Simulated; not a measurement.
# Cu2O2, r2SCAN +U: a self-consistent calculation at fixed positions

Program: an electronic-structure code (development build), plane waves with its own PAW datasets. The cell is a known structure type with other elements put in, at an estimated volume. It was generated, and needn't be a real material.

## Input

Lengths are in Å, energies in eV and positions fractional. Keys for the starting density, mixing and convergence are left out.

```yaml
crystal:
  lattice:
    - [4.19703068, 2.09851534, 2.09851534]
    - [2.09851534, 4.19703068, 2.09851534]
    - [2.09851534, 2.09851534, 4.19703068]
  atoms:
    - { symbol: Cu, position: [0.0, 0.0, 0.0], spin: 1.0 }
    - { symbol: Cu, position: [0.5, 0.5, 0.5], spin: 1.0 }
    - { symbol: O, position: [0.25, 0.25, 0.25] }
    - { symbol: O, position: [0.75, 0.75, 0.75] }
kpoints:
  mp_grid: { grid: [7, 7, 7], shift: [0.5, 0.5, 0.5] }
magnetization:
  spin_polarized: true
scf:
  occupations: { method: fermi_dirac }
hamiltonian:
  pseudopotentials: { kind: paw }
  xc: r2scan
  hubbard:
    projectors: all-electron-ortho-atomic
    sites: [{ species: Cu, l: d, u_eff: 4.43 }]
basis:
  ecutwfc: 500
```

## Result

- Free energy: -14395.0769 eV per cell, -3598.7692 eV per atom (its zero depends on the PAW datasets)
- Energy extrapolated to zero smearing: -14395.0744 eV per cell
- Valence electrons: 50
- k-points at the start of the run: 172 (the crystal's symmetry wasn't imposed)
- Spin: collinear
- Total spin moment of the cell: about 2.0 μB

Electrons near each atom are the smooth valence density's integral over a sphere (radii in Å: Cu 1.40, O 0.95). The spheres may overlap, only waves up to 11 Å⁻¹ are summed, and the values aren't ionic charges. The spin moments are the program's own, from other spheres that don't overlap.

| Atom | Electrons | Spin moment, μB |
|---|---|---|
| Cu 1 | 18.69 | 0.72 |
| Cu 2 | 18.69 | 0.72 |
| O 3 | 5.71 | 0.27 |
| O 4 | 5.71 | 0.27 |

Long-wave Fourier components of the smooth valence density, as its integral over the cell times exp(-iG·r), in electrons:

| h k l | d, Å | Re | Im |
|---|---|---|---|
| 0 0 1 | 2.531 | 0.06 | 0.00 |
| 0 1 0 | 2.531 | -0.06 | 0.00 |
| 0 1 1 | 2.423 | 18.4 | 0.00 |
| 1 0 1 | 2.423 | 18.4 | 0.00 |
| 1 1 0 | 2.423 | 18.4 | 0.00 |
| 2 2 2 | 2.423 | 18.4 | 0.00 |
| 1 1 2 | 2.099 | 30.1 | 0.00 |
| 1 2 1 | 2.099 | 30.1 | 0.00 |
| 2 1 1 | 2.099 | 30.0 | 0.00 |
| 2 1 2 | 1.926 | 0.07 | 0.00 |
| 2 2 1 | 1.926 | -0.07 | 0.00 |
| 2 3 2 | 1.615 | -0.14 | 0.00 |
| 2 2 3 | 1.615 | 0.14 | 0.00 |
| 2 3 3 | 1.484 | 20.6 | 0.00 |

This state isn't known to be the ground state.
